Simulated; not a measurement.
# ONH3, PBE: a self-consistent calculation at fixed positions

Program: an electronic-structure code (development build), plane waves with its own PAW datasets. The system is an isolated atom, molecule or cluster in a periodic box.

## Input

Lengths are in Å, energies in eV and positions fractional. Keys for the starting density, mixing and convergence are left out.

```yaml
crystal:
  lattice:
    - [8.879568, 0.0, 0.0]
    - [0.0, 10.474499, 0.0]
    - [0.0, 0.0, 9.29257]
  atoms:
    - { symbol: O, position: [0.442923277, 0.458152846, 0.42323786] }
    - { symbol: "N", position: [0.557076723, 0.537347092, 0.469270006] }
    - { symbol: H, position: [0.464120681, 0.375480248, 0.465691103] }
    - { symbol: H, position: [0.546741486, 0.534704161, 0.57676214] }
    - { symbol: H, position: [0.523056808, 0.624519752, 0.438217854] }
kpoints:
  mp_grid: { grid: [1, 1, 1], shift: [0.0, 0.0, 0.0] }
magnetization:
  spin_polarized: false
scf:
  occupations: { method: fixed }
  lower_state_search: "off"
hamiltonian:
  pseudopotentials: { kind: paw }
  xc: pbe
basis:
  ecutwfc: 420
```

## Result

- Free energy: -997.2511 eV per cell, -199.4502 eV per atom (its zero depends on the PAW datasets)
- Valence electrons: 14
- k-points at the start of the run: 1
- Spin: not polarised

Electrons near each atom are the smooth valence density's integral over a sphere (radii in Å: O 0.95, N 1.02, H 0.66). The spheres may overlap, only waves up to 11 Å⁻¹ are summed, and the values aren't ionic charges.

| Atom | Electrons |
|---|---|
| O 1 | 5.99 |
| N 2 | 5.59 |
| H 3 | 1.05 |
| H 4 | 1.01 |
| H 5 | 1.00 |

Long-wave Fourier components of the smooth valence density, as its integral over the cell times exp(-iG·r), in electrons:

| h k l | d, Å | Re | Im |
|---|---|---|---|
| 0 1 0 | 10.475 | -12.8 | -0.19 |
| 0 0 1 | 9.293 | -12.4 | -3.91 |
| 1 0 0 | 8.880 | -12.5 | -0.14 |
| 0 1 1 | 6.951 | 10.8 | 3.62 |
| 0 1 -1 | 6.951 | 11.8 | -3.49 |
| 1 1 0 | 6.773 | 10.2 | 0.29 |
| 1 -1 0 | 6.773 | 12.5 | -0.05 |
| 1 0 1 | 6.420 | 10.4 | 3.45 |
| 1 0 -1 | 6.420 | 11.8 | -3.50 |
| 1 1 1 | 5.474 | -7.93 | -2.82 |
| 1 1 -1 | 5.474 | -10.2 | 2.78 |
| 1 -1 1 | 5.474 | -10.9 | -3.41 |
| 1 -1 -1 | 5.474 | -11.3 | 3.61 |
| 0 2 0 | 5.237 | 9.66 | 0.40 |

This state isn't known to be the ground state.
